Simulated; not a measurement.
# Sn2Lu2Ag2, HSE06: a self-consistent calculation at fixed positions

Program: an electronic-structure code (development build), plane waves with its own PAW datasets. The cell matches entry 7209347 of the Crystallography Open Database, at 0.983 times its volume per atom.

## Input

Lengths are in Å, energies in eV and positions fractional. Keys for the starting density, mixing and convergence are left out.

```yaml
crystal:
  lattice:
    - [4.608403, 0.0, 0.0]
    - [-2.304202, 3.990997, 0.0]
    - [0.0, 0.0, 7.190501]
  atoms:
    - { symbol: Sn, position: [0.3333, 0.6667, 0.279] }
    - { symbol: Sn, position: [0.6666, 0.3333, 0.779] }
    - { symbol: Lu, position: [0.0, 0.0, 0.0] }
    - { symbol: Lu, position: [0.0, 0.0, 0.5] }
    - { symbol: Ag, position: [0.3333, 0.6667, 0.685] }
    - { symbol: Ag, position: [0.6666, 0.3333, 0.185] }
kpoints:
  mp_grid: { grid: [3, 3, 2], shift: [0, 0, 0] }
magnetization:
  spin_polarized: false
scf:
  occupations: { method: fermi_dirac, width: 0.0386 }
hamiltonian:
  pseudopotentials: { kind: paw }
  xc: hse06
basis:
  ecutwfc: 420
```

## Result

The hybrid ran on the mesh above. Its free energy and density were then corrected to a 5×5×3 mesh, by adding the change that a PBE run showed between the two meshes.

- Free energy: -56712.0933 eV per cell, -9452.0155 eV per atom (its zero depends on the PAW datasets)
- Valence electrons: 116
- k-points at the start of the run: 8
- Spin: not polarised

Electrons near each atom are the smooth valence density's integral over a sphere (radii in Å: Sn 1.40, Lu 1.40, Ag 1.40). The spheres may overlap, only waves up to 11 Å⁻¹ are summed, and the values aren't ionic charges.

| Atom | Electrons |
|---|---|
| Sn 1 | 12.46 |
| Sn 2 | 12.46 |
| Lu 3 | 22.79 |
| Lu 4 | 22.79 |
| Ag 5 | 18.29 |
| Ag 6 | 18.29 |

Long-wave Fourier components of the smooth valence density, as its integral over the cell times exp(-iG·r), in electrons:

| h k l | d, Å | Re | Im |
|---|---|---|---|
| 0 1 0 | 3.991 | 14.4 | 0.00 |
| 1 0 0 | 3.991 | 14.3 | -0.01 |
| 1 -1 0 | 3.991 | 14.3 | -0.01 |
| 0 0 2 | 3.595 | 0.58 | -14.0 |
| 0 1 1 | 3.490 | -6.44 | -12.5 |
| 0 1 -1 | 3.490 | 6.44 | -12.5 |
| 1 0 1 | 3.490 | 6.44 | 12.5 |
| 1 0 -1 | 3.490 | -6.45 | 12.5 |
| 1 -1 1 | 3.490 | -6.44 | -12.5 |
| 1 -1 -1 | 3.490 | 6.45 | -12.5 |
| 0 1 2 | 2.671 | 46.5 | 5.75 |
| 0 1 -2 | 2.671 | 46.5 | -5.75 |
| 1 0 2 | 2.671 | 46.5 | 5.75 |
| 1 0 -2 | 2.671 | 46.5 | -5.74 |

This state isn't known to be the ground state.
